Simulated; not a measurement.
# NBiCa3, r2SCAN: a self-consistent calculation at fixed positions

Program: an electronic-structure code (development build), plane waves with its own PAW datasets. The cell is disordered. It was generated, and needn't be a real material.

## Input

Lengths are in Å, energies in eV and positions fractional. Keys for the starting density, mixing and convergence are left out.

```yaml
crystal:
  lattice:
    - [4.756506, 0.46889, 0.275265]
    - [-0.979281, 5.106279, 0.06333]
    - [0.051526, 0.514634, 4.897787]
  atoms:
    - { symbol: "N", position: [0.465402, 0.56692, 0.533103] }
    - { symbol: Bi, position: [0.955844, 0.562905, 0.57421] }
    - { symbol: Ca, position: [0.32092, 0.583622, 0.044254] }
    - { symbol: Ca, position: [0.707384, 0.120673, 0.996668] }
    - { symbol: Ca, position: [0.27671, 0.094115, 0.52797] }
kpoints:
  mp_grid: { grid: [4, 4, 4], shift: [0.0, 0.0, 0.5] }
magnetization:
  spin_polarized: false
scf:
  occupations: { method: fermi_dirac, width: 0.022 }
  lower_state_search: "off"
hamiltonian:
  pseudopotentials: { kind: paw }
  xc: r2scan
basis:
  ecutwfc: 500
```

## Result

- Free energy: -18260.5195 eV per cell, -3652.1039 eV per atom (its zero depends on the PAW datasets)
- Energy extrapolated to zero smearing: -18260.5194 eV per cell
- Valence electrons: 50
- k-points at the start of the run: 32
- Spin: not polarised

Electrons near each atom are the smooth valence density's integral over a sphere (radii in Å: N 1.02, Bi 1.40, Ca 1.40). The spheres may overlap, only waves up to 11 Å⁻¹ are summed, and the values aren't ionic charges.

| Atom | Electrons |
|---|---|
| N 1 | 4.68 |
| Bi 2 | 13.04 |
| Ca 3 | 8.57 |
| Ca 4 | 8.47 |
| Ca 5 | 8.56 |

Long-wave Fourier components of the smooth valence density, as the integral over the cell of the density times exp(-iG·r), in electrons:

| h k l | d, Å | Re | Im |
|---|---|---|---|
| 0 1 0 | 5.141 | -9.70 | 0.59 |
| 0 0 1 | 4.874 | -7.20 | 5.50 |
| 1 0 0 | 4.749 | 0.27 | -5.10 |
| 0 1 1 | 3.772 | 5.32 | -4.98 |
| 1 -1 0 | 3.676 | -7.57 | 0.19 |
| 1 0 1 | 3.563 | -9.15 | 8.96 |
| 0 1 -1 | 3.341 | 5.32 | -0.53 |
| 1 1 0 | 3.327 | -1.38 | 4.47 |
| 1 0 -1 | 3.260 | -5.37 | 1.38 |
| 1 -1 -1 | 2.960 | -8.75 | 17.1 |
| 1 1 1 | 2.947 | 15.4 | 6.97 |
| 1 -1 1 | 2.911 | -0.65 | 13.3 |
| 1 1 -1 | 2.584 | 11.3 | 14.3 |
| 0 2 0 | 2.570 | 11.0 | -20.4 |

This state isn't known to be the ground state.
